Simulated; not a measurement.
# N4Ba2Zr, RPBE: a self-consistent calculation at fixed positions

Program: an electronic-structure code (development build), plane waves with its own PAW datasets. The cell is a known structure type with other elements put in, at an estimated volume. It was generated, and needn't be a real material.

## Input

Lengths are in Å, energies in eV and positions fractional. Keys for the starting density, mixing and convergence are left out.

```yaml
crystal:
  lattice:
    - [0.0, 4.281016, 0.0]
    - [4.281016, 0.0, 0.0]
    - [2.140508, 2.140508, -6.917132]
  atoms:
    - { symbol: "N", position: [0.172, 0.172, 0.656] }
    - { symbol: "N", position: [0.828, 0.828, 0.344] }
    - { symbol: Ba, position: [0.3524, 0.3524, 0.2952] }
    - { symbol: Ba, position: [0.6476, 0.6476, 0.7048] }
    - { symbol: Zr, position: [0.0, 0.0, 0.0] }
    - { symbol: "N", position: [0.5, 0.0, 0.0] }
    - { symbol: "N", position: [0.0, 0.5, 0.0] }
kpoints:
  mp_grid: { grid: [5, 5, 3], shift: [0.0, 0.0, 0.0] }
magnetization:
  spin_polarized: false
scf:
  occupations: { method: fermi_dirac, width: 0.1248 }
  lower_state_search: "off"
hamiltonian:
  pseudopotentials: { kind: paw }
  xc: rpbe
basis:
  ecutwfc: 420
```

## Result

- Free energy: -17652.2938 eV per cell, -2521.7563 eV per atom (its zero depends on the PAW datasets)
- Energy extrapolated to zero smearing: -17652.0873 eV per cell
- Valence electrons: 52
- k-points at the start of the run: 24
- Spin: not polarised

Electrons near each atom are the smooth valence density's integral over a sphere (radii in Å: N 1.02, Ba 1.40, Zr 1.40). The spheres may overlap, only waves up to 11 Å⁻¹ are summed, and the values aren't ionic charges.

| Atom | Electrons |
|---|---|
| N 1 | 4.53 |
| N 2 | 4.53 |
| Ba 3 | 7.45 |
| Ba 4 | 7.45 |
| Zr 5 | 10.35 |
| N 6 | 4.72 |
| N 7 | 4.72 |

Long-wave Fourier components of the smooth valence density, as its integral over the cell times exp(-iG·r), in electrons:

| h k l | d, Å | Re | Im |
|---|---|---|---|
| 0 0 1 | 6.917 | 9.96 | 0.00 |
| 0 1 0 | 4.090 | 5.26 | 0.00 |
| 0 1 1 | 4.090 | 5.26 | 0.00 |
| 1 0 0 | 4.090 | 5.26 | 0.00 |
| 1 0 1 | 4.090 | 5.26 | 0.00 |
| 0 0 2 | 3.459 | 4.17 | 0.00 |
| 0 1 2 | 3.137 | 6.12 | 0.00 |
| 0 1 -1 | 3.137 | 6.12 | 0.00 |
| 1 0 2 | 3.137 | 6.12 | 0.00 |
| 1 0 -1 | 3.137 | 6.12 | 0.00 |
| 1 1 1 | 3.027 | 13.0 | 0.00 |
| 1 -1 0 | 3.027 | 13.0 | 0.00 |
| 1 1 0 | 2.773 | -6.26 | 0.00 |
| 1 1 2 | 2.773 | -6.26 | 0.00 |

This state isn't known to be the ground state.
